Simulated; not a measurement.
# IrLiGa2, r2SCAN0: a self-consistent calculation at fixed positions

Program: an electronic-structure code (development build), plane waves with its own PAW datasets. The cell is strained, with displaced atoms. It was generated, and needn't be a real material.

## Input

Lengths are in Å, energies in eV and positions fractional. Keys for the starting density, mixing and convergence are left out.

```yaml
crystal:
  lattice:
    - [-0.009243, 3.099666, 3.114533]
    - [2.799556, 0.055546, 3.049744]
    - [2.852559, 3.087881, 0.002543]
  atoms:
    - { symbol: Ir, position: [0.96452, 0.997489, 0.022878], spin: 1.0 }
    - { symbol: Li, position: [0.505172, 0.472107, 0.508422] }
    - { symbol: Ga, position: [0.235283, 0.241969, 0.247037] }
    - { symbol: Ga, position: [0.725312, 0.777169, 0.778873] }
kpoints:
  mp_grid: { grid: [3, 3, 3], shift: [0, 0, 0] }
magnetization:
  spin_polarized: true
scf:
  occupations: { method: fermi_dirac, width: 0.0111 }
hamiltonian:
  pseudopotentials: { kind: paw }
  xc: r2scan0
basis:
  ecutwfc: 500
```

## Result

The hybrid ran on the mesh above. Its free energy and density were then corrected to a 5×5×5 mesh, by adding the change that an r2SCAN run showed between the two meshes.

- Free energy: -19730.3866 eV per cell, -4932.5967 eV per atom (its zero depends on the PAW datasets)
- Valence electrons: 46
- k-points at the start of the run: 14
- Spin: collinear, with every site's spin moment under 0.01 μB

Electrons near each atom are the smooth valence density's integral over a sphere (radii in Å: Ir 1.40, Li 1.40, Ga 1.40). The spheres may overlap, only waves up to 11 Å⁻¹ are summed, and the values aren't ionic charges.

| Atom | Electrons |
|---|---|
| Ir 1 | 16.34 |
| Li 2 | 3.24 |
| Ga 3 | 12.32 |
| Ga 4 | 12.34 |

Long-wave Fourier components of the smooth valence density, as its integral over the cell times exp(-iG·r), in electrons:

| h k l | d, Å | Re | Im |
|---|---|---|---|
| 1 0 0 | 3.478 | 8.50 | 2.55 |
| 0 0 1 | 3.466 | 11.2 | -1.70 |
| 1 1 1 | 3.464 | 5.83 | 0.97 |
| 0 1 0 | 3.381 | 11.4 | -0.31 |
| 1 1 0 | 3.080 | -6.44 | 1.56 |
| 1 0 1 | 3.065 | -6.21 | -0.13 |
| 0 1 1 | 2.830 | -5.87 | 1.46 |
| 2 1 1 | 2.197 | 22.5 | 3.71 |
| 0 1 -1 | 2.149 | 22.5 | 1.67 |
| 1 0 -1 | 2.106 | 21.3 | 5.15 |
| 1 1 2 | 2.095 | 21.3 | -1.60 |
| 1 -1 0 | 2.064 | 21.1 | 3.49 |
| 1 2 1 | 2.062 | 20.9 | -0.02 |
| 2 1 0 | 1.861 | 2.32 | 1.91 |

This state isn't known to be the ground state.
